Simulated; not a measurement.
# Ge8Pt8Se8, PBE: a self-consistent calculation at fixed positions

Program: an electronic-structure code (development build), plane waves with its own PAW datasets. The cell is strained, with displaced atoms. It was generated, and needn't be a real material.

## Input

Lengths are in Å, energies in eV and positions fractional. Keys for the starting density, mixing and convergence are left out.

```yaml
crystal:
  lattice:
    - [6.138883, -4.2e-05, -0.163319]
    - [-4.2e-05, 6.147819, -0.110145]
    - [-0.325389, -0.217387, 12.12676]
  atoms:
    - { symbol: Ge, position: [0.374138, 0.139608, 0.310949] }
    - { symbol: Ge, position: [0.377019, 0.143196, 0.791819] }
    - { symbol: Ge, position: [0.631412, 0.874562, 0.055631] }
    - { symbol: Ge, position: [0.596411, 0.866992, 0.560468] }
    - { symbol: Ge, position: [0.126635, 0.105512, 0.055105] }
    - { symbol: Ge, position: [0.136739, 0.135415, 0.559523] }
    - { symbol: Ge, position: [0.896962, 0.837144, 0.296315] }
    - { symbol: Ge, position: [0.885294, 0.869312, 0.795439] }
    - { symbol: Pt, position: [0.997925, 0.779134, 0.98763] }
    - { symbol: Pt, position: [0.9993, 0.748504, 0.508333] }
    - { symbol: Pt, position: [0.006764, 0.257914, 0.250453] }
    - { symbol: Pt, position: [0.979784, 0.258114, 0.742793] }
    - { symbol: Pt, position: [0.505061, 0.762957, 0.254685] }
    - { symbol: Pt, position: [0.48534, 0.743728, 0.734542] }
    - { symbol: Pt, position: [0.523931, 0.253887, 0.007369] }
    - { symbol: Pt, position: [0.519114, 0.26849, 0.509253] }
    - { symbol: Se, position: [0.624949, 0.371113, 0.202258] }
    - { symbol: Se, position: [0.614473, 0.403044, 0.690711] }
    - { symbol: Se, position: [0.400469, 0.627047, 0.416169] }
    - { symbol: Se, position: [0.409668, 0.618952, 0.926977] }
    - { symbol: Se, position: [0.900517, 0.375259, 0.446524] }
    - { symbol: Se, position: [0.856118, 0.377681, 0.939558] }
    - { symbol: Se, position: [0.101129, 0.639423, 0.206419] }
    - { symbol: Se, position: [0.122512, 0.625893, 0.691375] }
kpoints:
  mp_grid: { grid: [3, 3, 2], shift: [0.5, 0.5, 0.0] }
magnetization:
  spin_polarized: false
scf:
  occupations: { method: fermi_dirac }
  lower_state_search: "off"
hamiltonian:
  pseudopotentials: { kind: paw }
  xc: pbe
basis:
  ecutwfc: 420
```

## Result

- Free energy: -178304.1972 eV per cell, -7429.3415 eV per atom (its zero depends on the PAW datasets)
- Energy extrapolated to zero smearing: -178304.1640 eV per cell
- Valence electrons: 384
- k-points at the start of the run: 10
- Spin: not polarised

Electrons near each atom are the smooth valence density's integral over a sphere (radii in Å: Ge 1.40, Pt 1.40, Se 1.40). The spheres may overlap, only waves up to 11 Å⁻¹ are summed, and the values aren't ionic charges.

| Atom | Electrons |
|---|---|
| Ge 1 | 12.99 |
| Ge 2 | 12.82 |
| Ge 3 | 12.94 |
| Ge 4 | 12.99 |
| Ge 5 | 12.99 |
| Ge 6 | 12.97 |
| Ge 7 | 13.32 |
| Ge 8 | 12.98 |
| Pt 9 | 17.13 |
| Pt 10 | 17.07 |
| Pt 11 | 17.12 |
| Pt 12 | 17.14 |
| Pt 13 | 17.24 |
| Pt 14 | 17.37 |
| Pt 15 | 17.14 |
| Pt 16 | 17.15 |
| Se 17 | 15.18 |
| Se 18 | 15.49 |
| Se 19 | 15.28 |
| Se 20 | 15.09 |
| Se 21 | 15.19 |
| Se 22 | 15.15 |
| Se 23 | 15.41 |
| Se 24 | 15.35 |

Long-wave Fourier components of the smooth valence density, as the integral over the cell of the density times exp(-iG·r), in electrons:

| h k l | d, Å | Re | Im |
|---|---|---|---|
| 0 0 1 | 12.108 | -6.57 | 2.51 |
| 0 1 0 | 6.145 | -15.9 | 3.74 |
| 1 0 0 | 6.132 | -2.24 | 5.67 |
| 0 0 2 | 6.054 | -11.1 | -2.73 |
| 1 0 -1 | 5.592 | 1.49 | 9.77 |
| 0 1 -1 | 5.561 | 7.10 | 1.65 |
| 0 1 1 | 5.402 | 8.19 | -2.56 |
| 1 0 1 | 5.357 | 0.47 | 5.86 |
| 1 0 -2 | 4.428 | -4.04 | 7.78 |
| 0 1 -2 | 4.392 | 11.0 | 2.91 |
| 1 -1 0 | 4.344 | -0.55 | -9.96 |
| 1 1 0 | 4.338 | 11.4 | -5.48 |
| 0 1 2 | 4.237 | 3.63 | -15.4 |
| 1 0 2 | 4.198 | 0.13 | 7.29 |

This state isn't known to be the ground state.
